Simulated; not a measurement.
# BMo3La, a composed functional: a self-consistent calculation at fixed positions

Program: an electronic-structure code (development build), plane waves with its own PAW datasets. The cell is a known structure type with other elements put in, then strained and with its atoms displaced. It was generated, and needn't be a real material.

## Input

Lengths are in Å, energies in eV and positions fractional. Keys for the starting density, mixing and convergence are left out.

```yaml
crystal:
  lattice:
    - [4.388828, -0.015786, -0.005535]
    - [-0.015786, 4.368703, -0.007971]
    - [-0.005535, -0.007971, 4.400571]
  atoms:
    - { symbol: B, position: [0.507902, 0.477421, 0.497228] }
    - { symbol: Mo, position: [0.999346, 0.52697, 0.500297] }
    - { symbol: Mo, position: [0.509449, 0.979667, 0.479013] }
    - { symbol: Mo, position: [0.514037, 0.494271, 0.00582] }
    - { symbol: La, position: [0.986851, 0.015856, 0.011755] }
kpoints:
  mp_grid: { grid: [4, 4, 4], shift: [0.0, 0.5, 0.5] }
magnetization:
  spin_polarized: false
scf:
  occupations: { method: fermi_dirac }
  lower_state_search: "off"
hamiltonian:
  pseudopotentials: { kind: paw }
  xc: { exchange: r2scan, correlation: pbe }
basis:
  ecutwfc: 500
```

## Result

- Free energy: -21318.5663 eV per cell, -4263.7133 eV per atom (its zero depends on the PAW datasets)
- Energy extrapolated to zero smearing: -21318.4564 eV per cell
- Valence electrons: 56
- k-points at the start of the run: 32
- Spin: not polarised

Electrons near each atom are the smooth valence density's integral over a sphere (radii in Å: B 1.15, Mo 1.40, La 1.40). The spheres may overlap, only waves up to 11 Å⁻¹ are summed, and the values aren't ionic charges.

| Atom | Electrons |
|---|---|
| B 1 | 3.39 |
| Mo 2 | 12.71 |
| Mo 3 | 12.74 |
| Mo 4 | 12.72 |
| La 5 | 8.52 |

Long-wave Fourier components of the smooth valence density, as its integral over the cell times exp(-iG·r), in electrons:

| h k l | d, Å | Re | Im |
|---|---|---|---|
| 0 0 1 | 4.401 | -5.86 | -2.29 |
| 1 0 0 | 4.389 | -5.89 | 2.25 |
| 0 1 0 | 4.369 | -5.87 | 1.78 |
| 1 0 -1 | 3.111 | -2.36 | -0.64 |
| 1 -1 0 | 3.107 | -2.07 | -0.43 |
| 0 1 -1 | 3.106 | -2.29 | -1.84 |
| 1 0 1 | 3.103 | -2.12 | 1.56 |
| 0 1 1 | 3.095 | -2.11 | -3.91 |
| 1 1 0 | 3.085 | -2.08 | 0.40 |
| 1 -1 1 | 2.539 | 20.4 | 0.23 |
| 1 -1 -1 | 2.537 | 20.1 | -0.49 |
| 1 1 -1 | 2.531 | 20.4 | -1.48 |
| 1 1 1 | 2.521 | 20.2 | -0.74 |
| 0 0 2 | 2.200 | 17.7 | 0.63 |

This state isn't known to be the ground state.
